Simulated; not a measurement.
# As4I2Cl2, r2SCAN: a self-consistent calculation at fixed positions

Program: an electronic-structure code (development build), plane waves with its own PAW datasets. The cell is a known structure type with other elements put in, at an estimated volume. It was generated, and needn't be a real material.

## Input

Lengths are in Å, energies in eV and positions fractional. Keys for the starting density, mixing and convergence are left out.

```yaml
crystal:
  lattice:
    - [4.414302, 0.0, 0.0]
    - [0.0, 7.524049, 0.0]
    - [0.0, -2.579184, 7.191874]
  atoms:
    - { symbol: As, position: [0.02037, 0.76842, 0.25537] }
    - { symbol: As, position: [0.52121, 0.76797, 0.75364] }
    - { symbol: As, position: [0.02121, 0.23203, 0.74636] }
    - { symbol: As, position: [0.52037, 0.23158, 0.24463] }
    - { symbol: I, position: [0.52013, 0.50073, 0.00034] }
    - { symbol: I, position: [0.02013, 0.49927, 0.49966] }
    - { symbol: Cl, position: [0.02162, 0.99945, 0.99954] }
    - { symbol: Cl, position: [0.52162, 0.00055, 0.50046] }
kpoints:
  mp_grid: { grid: [4, 3, 3], shift: [0.5, 0.0, 0.0] }
magnetization:
  spin_polarized: false
scf:
  occupations: { method: fermi_dirac }
  lower_state_search: "off"
hamiltonian:
  pseudopotentials: { kind: paw }
  xc: r2scan
basis:
  ecutwfc: 500
```

## Result

- Free energy: -36675.7023 eV per cell, -4584.4628 eV per atom (its zero depends on the PAW datasets)
- Energy extrapolated to zero smearing: -36675.5649 eV per cell
- Valence electrons: 108
- k-points at the start of the run: 10
- Spin: not polarised

Electrons near each atom are the smooth valence density's integral over a sphere (radii in Å: As 1.40, I 1.40, Cl 1.28). The spheres may overlap, only waves up to 11 Å⁻¹ are summed, and the values aren't ionic charges.

| Atom | Electrons |
|---|---|
| As 1 | 13.50 |
| As 2 | 13.50 |
| As 3 | 13.50 |
| As 4 | 13.50 |
| I 5 | 14.89 |
| I 6 | 14.89 |
| Cl 7 | 6.04 |
| Cl 8 | 6.04 |

Long-wave Fourier components of the smooth valence density, as its integral over the cell times exp(-iG·r), in electrons:

| h k l | d, Å | Re | Im |
|---|---|---|---|
| 0 0 1 | 7.192 | 0.00 | -0.02 |
| 0 1 0 | 7.082 | -11.7 | 0.00 |
| 0 1 -1 | 6.200 | 0.00 | -0.13 |
| 0 1 1 | 4.363 | 0.00 | -0.09 |
| 1 0 1 | 3.762 | -15.9 | 1.94 |
| 1 0 -1 | 3.762 | -15.9 | 1.94 |
| 0 1 -2 | 3.759 | -17.3 | 0.00 |
| 1 1 0 | 3.746 | -0.13 | -0.07 |
| 1 -1 0 | 3.746 | 0.13 | 0.07 |
| 0 2 -1 | 3.712 | 0.00 | -0.15 |
| 1 1 -1 | 3.596 | -12.3 | 1.67 |
| 1 -1 1 | 3.596 | -12.3 | 1.67 |
| 0 0 2 | 3.596 | -12.5 | 0.00 |
| 0 2 0 | 3.541 | -11.4 | 0.00 |

This state isn't known to be the ground state.
